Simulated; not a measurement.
# FeSnTi, a composed functional: a self-consistent calculation at fixed positions

Program: an electronic-structure code (development build), plane waves with its own PAW datasets. The cell is strained, with displaced atoms. It was generated, and needn't be a real material.

## Input

Lengths are in Å, energies in eV and positions fractional. Keys for the starting density, mixing and convergence are left out.

```yaml
crystal:
  lattice:
    - [0.00055, 3.051698, 3.05367]
    - [3.055436, 0.00668, 3.04754]
    - [3.062321, 3.052453, -0.000204]
  atoms:
    - { symbol: Fe, position: [0.985256, 0.993748, 0.995171] }
    - { symbol: Sn, position: [0.507247, 0.474359, 0.47896] }
    - { symbol: Ti, position: [0.235094, 0.222504, 0.243569] }
kpoints:
  mp_grid: { grid: [5, 5, 5], shift: [0.5, 0.5, 0.0] }
magnetization:
  spin_polarized: false
scf:
  occupations: { method: fermi_dirac, width: 0.1024 }
  lower_state_search: "off"
hamiltonian:
  pseudopotentials: { kind: paw }
  xc: { exchange: r2scan, correlation: pbesol }
basis:
  ecutwfc: 500
```

## Result

- Free energy: -13043.5276 eV per cell, -4347.8425 eV per atom (its zero depends on the PAW datasets)
- Energy extrapolated to zero smearing: -13043.4798 eV per cell
- Valence electrons: 42
- k-points at the start of the run: 63
- Spin: not polarised

Electrons near each atom are the smooth valence density's integral over a sphere (radii in Å: Fe 1.40, Sn 1.40, Ti 1.40). The spheres may overlap, only waves up to 11 Å⁻¹ are summed, and the values aren't ionic charges.

| Atom | Electrons |
|---|---|
| Fe 1 | 15.50 |
| Sn 2 | 12.51 |
| Ti 3 | 11.11 |

Long-wave Fourier components of the smooth valence density, as its integral over the cell times exp(-iG·r), in electrons:

| h k l | d, Å | Re | Im |
|---|---|---|---|
| 0 0 1 | 3.528 | 3.57 | -9.00 |
| 1 1 1 | 3.528 | 0.82 | 7.49 |
| 1 0 0 | 3.527 | 3.90 | -6.53 |
| 0 1 0 | 3.517 | 4.69 | -9.02 |
| 0 1 1 | 3.059 | 12.3 | 1.62 |
| 1 1 0 | 3.051 | 12.6 | 0.51 |
| 1 0 1 | 3.049 | 12.4 | 1.14 |
| 1 0 -1 | 2.162 | 20.0 | -0.17 |
| 1 1 2 | 2.162 | 19.2 | 5.67 |
| 2 1 1 | 2.159 | 19.2 | 5.48 |
| 1 2 1 | 2.158 | 18.8 | 6.52 |
| 1 -1 0 | 2.157 | 19.9 | -1.11 |
| 0 1 -1 | 2.154 | 20.0 | 0.94 |
| 0 1 2 | 1.845 | 2.37 | 2.97 |

This state isn't known to be the ground state.
